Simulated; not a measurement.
# PaNa3F8, PBE: a self-consistent calculation at fixed positions

Program: an electronic-structure code (development build), plane waves with its own PAW datasets. The cell matches entry 1527191 of the Crystallography Open Database, at 0.971 times its volume per atom.

## Input

Lengths are in Å, energies in eV and positions fractional. Keys for the starting density, mixing and convergence are left out.

```yaml
crystal:
  lattice:
    - [0.0, 5.439379, 0.0]
    - [5.439379, 0.0, 0.0]
    - [2.719689, 2.719689, -5.431457]
  atoms:
    - { symbol: Pa, position: [0.0, 0.0, 0.0] }
    - { symbol: Na, position: [0.75, 0.25, 0.5] }
    - { symbol: Na, position: [0.25, 0.75, 0.5] }
    - { symbol: F, position: [0.3489, 0.3489, 0.7748] }
    - { symbol: F, position: [0.3489, 0.8763, 0.7748] }
    - { symbol: F, position: [0.8763, 0.8763, 0.7748] }
    - { symbol: F, position: [0.8763, 0.3489, 0.7748] }
    - { symbol: F, position: [0.6511, 0.1237, 0.2252] }
    - { symbol: F, position: [0.6511, 0.6511, 0.2252] }
    - { symbol: F, position: [0.1237, 0.6511, 0.2252] }
    - { symbol: F, position: [0.1237, 0.1237, 0.2252] }
    - { symbol: Na, position: [0.5, 0.5, 0.0] }
kpoints:
  mp_grid: { grid: [4, 4, 4], shift: [0.0, 0.0, 0.5] }
magnetization:
  spin_polarized: false
scf:
  occupations: { method: fermi_dirac, width: 0.027 }
  lower_state_search: "off"
hamiltonian:
  pseudopotentials: { kind: paw }
  xc: pbe
basis:
  ecutwfc: 420
```

## Result

- Free energy: -24591.8040 eV per cell, -2049.3170 eV per atom (its zero depends on the PAW datasets)
- Energy extrapolated to zero smearing: -24591.8040 eV per cell
- Valence electrons: 96
- k-points at the start of the run: 11
- Spin: not polarised

Electrons near each atom are the smooth valence density's integral over a sphere (radii in Å: Pa 1.40, Na 1.40, F 0.96). The spheres may overlap, only waves up to 11 Å⁻¹ are summed, and the values aren't ionic charges.

| Atom | Electrons |
|---|---|
| Pa 1 | 9.88 |
| Na 2 | 8.29 |
| Na 3 | 8.29 |
| F 4 | 6.74 |
| F 5 | 6.74 |
| F 6 | 6.74 |
| F 7 | 6.74 |
| F 8 | 6.74 |
| F 9 | 6.74 |
| F 10 | 6.74 |
| F 11 | 6.74 |
| Na 12 | 8.38 |

Long-wave Fourier components of the smooth valence density, as its integral over the cell times exp(-iG·r), in electrons:

| h k l | d, Å | Re | Im |
|---|---|---|---|
| 0 0 1 | 5.431 | 9.22 | 0.00 |
| 0 1 0 | 4.864 | 3.87 | 0.00 |
| 1 0 0 | 4.864 | 3.87 | 0.00 |
| 0 1 1 | 4.864 | 3.87 | 0.00 |
| 1 0 1 | 4.864 | 3.87 | 0.00 |
| 1 1 1 | 3.846 | -0.35 | 0.00 |
| 1 -1 0 | 3.846 | -0.35 | 0.00 |
| 1 1 0 | 3.139 | 25.5 | 0.00 |
| 1 -1 1 | 3.139 | 25.5 | 0.00 |
| 1 -1 -1 | 3.139 | 25.5 | 0.00 |
| 1 1 2 | 3.139 | 25.5 | 0.00 |
| 0 1 2 | 3.014 | -4.01 | 0.00 |
| 0 1 -1 | 3.014 | -4.01 | 0.00 |
| 1 0 2 | 3.014 | -4.01 | 0.00 |

This state isn't known to be the ground state.
